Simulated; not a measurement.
# F6YCs2Na, r2SCAN: a self-consistent calculation at fixed positions

Program: an electronic-structure code (development build), plane waves with its own PAW datasets. The cell is a known structure type with other elements put in, at an estimated volume, with no exact symmetry. It was generated, and needn't be a real material. It carries a charge of -2 e.

## Input

Lengths are in Å, energies in eV and positions fractional. Keys for the starting density, mixing and convergence are left out.

```yaml
crystal:
  lattice:
    - [-0.01673812, 4.45068464, 4.66384634]
    - [4.36413956, 0.02217561, 4.6249316]
    - [4.38546685, 4.43309819, 0.00084832]
  atoms:
    - { symbol: F, position: [0.769872, 0.267414, 0.247864] }
    - { symbol: F, position: [0.255464, 0.783619, 0.199713] }
    - { symbol: F, position: [0.245583, 0.735673, 0.755539] }
    - { symbol: F, position: [0.744345, 0.254684, 0.752047] }
    - { symbol: F, position: [0.277448, 0.267473, 0.7323] }
    - { symbol: F, position: [0.752145, 0.728494, 0.294169] }
    - { symbol: "Y", position: [0.005244, 0.004254, 0.998932] }
    - { symbol: Cs, position: [0.217876, 0.241651, 0.272316] }
    - { symbol: Cs, position: [0.760471, 0.745731, 0.761511] }
    - { symbol: Na, position: [0.521418, 0.464403, 0.494526] }
kpoints:
  mp_grid: { grid: [4, 4, 4], shift: [0.5, 0.5, 0.0] }
magnetization:
  spin_polarized: false
scf:
  occupations: { method: fermi_dirac, width: 0.0357 }
  lower_state_search: "off"
hamiltonian:
  pseudopotentials: { kind: paw }
  xc: r2scan
total_charge: -2
basis:
  ecutwfc: 500
```

## Result

- Free energy: -21574.9508 eV per cell, -2157.4951 eV per atom (its zero depends on the PAW datasets)
- Energy extrapolated to zero smearing: -21574.9261 eV per cell
- Valence electrons: 82
- k-points at the start of the run: 32
- Spin: not polarised

Electrons near each atom are the smooth valence density's integral over a sphere (radii in Å: F 0.96, Y 1.40, Cs 1.40, Na 1.40). The spheres may overlap, only waves up to 11 Å⁻¹ are summed, and the values aren't ionic charges.

| Atom | Electrons |
|---|---|
| F 1 | 6.79 |
| F 2 | 6.80 |
| F 3 | 6.76 |
| F 4 | 6.77 |
| F 5 | 6.75 |
| F 6 | 6.74 |
| Y 7 | 9.32 |
| Cs 8 | 6.80 |
| Cs 9 | 6.80 |
| Na 10 | 8.85 |

Long-wave Fourier components of the smooth valence density, as the integral over the cell of the density times exp(-iG·r), in electrons:

| h k l | d, Å | Re | Im |
|---|---|---|---|
| 1 0 0 | 5.202 | 1.47 | 0.95 |
| 1 1 1 | 5.177 | -2.52 | -1.19 |
| 0 0 1 | 5.176 | -0.22 | 0.41 |
| 0 1 0 | 5.144 | -1.07 | -2.15 |
| 1 1 0 | 4.644 | 17.3 | -2.17 |
| 1 0 1 | 4.431 | 17.5 | -5.47 |
| 0 1 1 | 4.383 | 17.1 | 2.21 |
| 2 1 1 | 3.220 | 7.81 | 1.08 |
| 1 0 -1 | 3.201 | 7.48 | -1.37 |
| 0 1 -1 | 3.192 | 8.91 | 4.03 |
| 1 2 1 | 3.174 | 7.79 | 3.70 |
| 1 1 2 | 3.118 | 7.26 | -3.72 |
| 1 -1 0 | 3.114 | 7.07 | -4.37 |
| 2 1 0 | 2.786 | 0.86 | -0.96 |

This state isn't known to be the ground state.
